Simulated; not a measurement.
# K2Cr2F12Cs4, PBE +U: a self-consistent calculation at fixed positions

Program: an electronic-structure code (development build), plane waves with its own PAW datasets. The cell is a slab in vacuum. It was generated, and needn't be a real material.

## Input

Lengths are in Å, energies in eV and positions fractional. Keys for the starting density, mixing and convergence are left out.

```yaml
crystal:
  lattice:
    - [6.61989, 0.0, 0.0]
    - [-3.092503, -5.580222, 0.0]
    - [0.0, 0.0, 21.520032]
  atoms:
    - { symbol: K, position: [0.175896, 0.797009, 0.211729] }
    - { symbol: K, position: [0.869642, 0.206266, 0.437103] }
    - { symbol: Cr, position: [0.878772, 0.099962, 0.082874], spin: 3.0 }
    - { symbol: Cr, position: [0.485893, 0.49512, 0.34157], spin: 3.0 }
    - { symbol: F, position: [0.021338, 0.435163, 0.137526] }
    - { symbol: F, position: [0.671178, 0.815984, 0.37971] }
    - { symbol: F, position: [0.135776, 0.277028, 0.036619] }
    - { symbol: F, position: [0.809059, 0.661394, 0.276021] }
    - { symbol: F, position: [0.731619, 0.860355, 0.038369] }
    - { symbol: F, position: [0.38771, 0.232192, 0.275071] }
    - { symbol: F, position: [0.590861, 0.025069, 0.136297] }
    - { symbol: F, position: [0.242906, 0.416029, 0.370105] }
    - { symbol: F, position: [0.004219, 0.011052, 0.141942] }
    - { symbol: F, position: [0.660572, 0.381259, 0.377631] }
    - { symbol: F, position: [0.718156, 0.262074, 0.026532] }
    - { symbol: F, position: [0.385715, 0.619935, 0.268494] }
    - { symbol: Cs, position: [0.529158, 0.446876, 0.146151] }
    - { symbol: Cs, position: [0.218586, 0.883659, 0.380771] }
    - { symbol: Cs, position: [0.220757, 0.739429, 0.025014] }
    - { symbol: Cs, position: [0.852302, 0.178727, 0.265712] }
kpoints:
  mp_grid: { grid: [3, 3, 1], shift: [0.0, 0.5, 0.0] }
magnetization:
  spin_polarized: true
scf:
  occupations: { method: fermi_dirac, width: 0.036 }
hamiltonian:
  pseudopotentials: { kind: paw }
  xc: pbe
  hubbard:
    sites: [{ species: Cr, l: d, u_eff: 4.29 }]
    projectors: all-electron-ortho-atomic
basis:
  ecutwfc: 420
```

## Result

- Free energy: -42225.7133 eV per cell, -2111.2857 eV per atom (its zero depends on the PAW datasets)
- Energy extrapolated to zero smearing: -42225.6985 eV per cell
- Valence electrons: 166
- k-points at the start of the run: 5
- Spin: collinear
- Total spin moment of the cell: about 5.9 μB

Electrons near each atom are the smooth valence density's integral over a sphere (radii in Å: K 1.40, Cr 1.40, F 0.96, Cs 1.40). The spheres may overlap, only waves up to 11 Å⁻¹ are summed, and the values aren't ionic charges. The spin moments are the program's own, from other spheres that don't overlap.

| Atom | Electrons | Spin moment, μB |
|---|---|---|
| K 1 | 7.88 | 0.00 |
| K 2 | 7.84 | 0.00 |
| Cr 3 | 14.89 | 2.02 |
| Cr 4 | 15.12 | 1.98 |
| F 5 | 6.68 | -0.01 |
| F 6 | 6.71 | 0.00 |
| F 7 | 6.74 | 0.01 |
| F 8 | 6.67 | -0.01 |
| F 9 | 6.81 | 0.01 |
| F 10 | 6.68 | -0.01 |
| F 11 | 6.69 | 0.00 |
| F 12 | 6.96 | 0.06 |
| F 13 | 6.78 | 0.01 |
| F 14 | 6.76 | 0.02 |
| F 15 | 6.64 | -0.05 |
| F 16 | 6.70 | 0.00 |
| Cs 17 | 6.69 | 0.00 |
| Cs 18 | 6.69 | 0.00 |
| Cs 19 | 6.69 | 0.00 |
| Cs 20 | 6.69 | 0.00 |

Long-wave Fourier components of the smooth valence density, as its integral over the cell times exp(-iG·r), in electrons:

| h k l | d, Å | Re | Im |
|---|---|---|---|
| 0 0 1 | 21.520 | 21.6 | -109 |
| 0 0 2 | 10.760 | -6.51 | -0.37 |
| 0 0 3 | 7.173 | 32.5 | -39.0 |
| 1 0 0 | 5.790 | 0.66 | 13.1 |
| 1 -1 0 | 5.596 | 9.68 | 24.7 |
| 1 0 1 | 5.591 | 22.8 | 12.2 |
| 1 0 -1 | 5.591 | 15.1 | -0.30 |
| 0 1 0 | 5.580 | -3.19 | -15.1 |
| 1 -1 1 | 5.416 | -0.38 | 1.05 |
| 1 -1 -1 | 5.416 | -18.8 | 25.9 |
| 0 1 1 | 5.402 | 14.0 | 2.83 |
| 0 1 -1 | 5.402 | 24.7 | -14.2 |
| 0 0 4 | 5.380 | -19.1 | -26.6 |
| 1 0 2 | 5.099 | 22.0 | -12.2 |

This state isn't known to be the ground state.
